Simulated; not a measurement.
# YbOs2Si2, a composed functional: a self-consistent calculation at fixed positions

Program: an electronic-structure code (development build), plane waves with its own PAW datasets. The cell is disordered. It was generated, and needn't be a real material.

## Input

Lengths are in Å, energies in eV and positions fractional. Keys for the starting density, mixing and convergence are left out.

```yaml
crystal:
  lattice:
    - [4.035713, -0.533933, 0.200687]
    - [0.2018, 4.328439, -0.239998]
    - [-0.603902, -0.377901, 4.657611]
  atoms:
    - { symbol: Yb, position: [0.272575, 0.031593, 0.115788] }
    - { symbol: Os, position: [0.19448, 0.653656, 0.555683] }
    - { symbol: Os, position: [0.813419, 0.482771, 0.087323] }
    - { symbol: Si, position: [0.729278, 0.857117, 0.7714] }
    - { symbol: Si, position: [0.767829, 0.233415, 0.507782] }
kpoints:
  mp_grid: { grid: [5, 4, 4], shift: [0.0, 0.5, 0.0] }
magnetization:
  spin_polarized: false
scf:
  occupations: { method: fermi_dirac }
  lower_state_search: "off"
hamiltonian:
  pseudopotentials: { kind: paw }
  xc:
    exchange: { pbe: { weight: 1.0, kappa: 0.681, mu: 0.1706 } }
    correlation: { pbe: { weight: 1.0, beta: 0.0779 } }
basis:
  ecutwfc: 420
```

## Result

- Free energy: -37571.6411 eV per cell, -7514.3282 eV per atom (its zero depends on the PAW datasets)
- Energy extrapolated to zero smearing: -37571.5411 eV per cell
- Valence electrons: 64
- k-points at the start of the run: 40
- Spin: not polarised

Electrons near each atom are the smooth valence density's integral over a sphere (radii in Å: Yb 1.40, Os 1.40, Si 1.40). The spheres may overlap, only waves up to 11 Å⁻¹ are summed, and the values aren't ionic charges.

| Atom | Electrons |
|---|---|
| Yb 1 | 22.45 |
| Os 2 | 15.06 |
| Os 3 | 14.97 |
| Si 4 | 4.22 |
| Si 5 | 3.84 |

Long-wave Fourier components of the smooth valence density, as its integral over the cell times exp(-iG·r), in electrons:

| h k l | d, Å | Re | Im |
|---|---|---|---|
| 0 0 1 | 4.650 | 11.9 | -13.1 |
| 0 1 0 | 4.276 | 1.98 | 4.29 |
| 1 0 0 | 4.047 | 5.74 | -15.2 |
| 0 1 -1 | 3.408 | 16.6 | -2.60 |
| 1 0 -1 | 3.183 | 2.81 | 1.80 |
| 1 -1 0 | 3.095 | -13.0 | -21.4 |
| 0 1 1 | 2.939 | 3.09 | -16.0 |
| 1 0 1 | 2.937 | -6.30 | 2.64 |
| 1 1 0 | 2.805 | -2.73 | -15.5 |
| 1 -1 1 | 2.631 | -9.52 | -19.6 |
| 1 1 -1 | 2.583 | 5.25 | -27.8 |
| 1 -1 -1 | 2.525 | 19.0 | -17.4 |
| 0 0 2 | 2.325 | 9.51 | -23.7 |
| 1 1 1 | 2.254 | -21.7 | -14.4 |

This state isn't known to be the ground state.
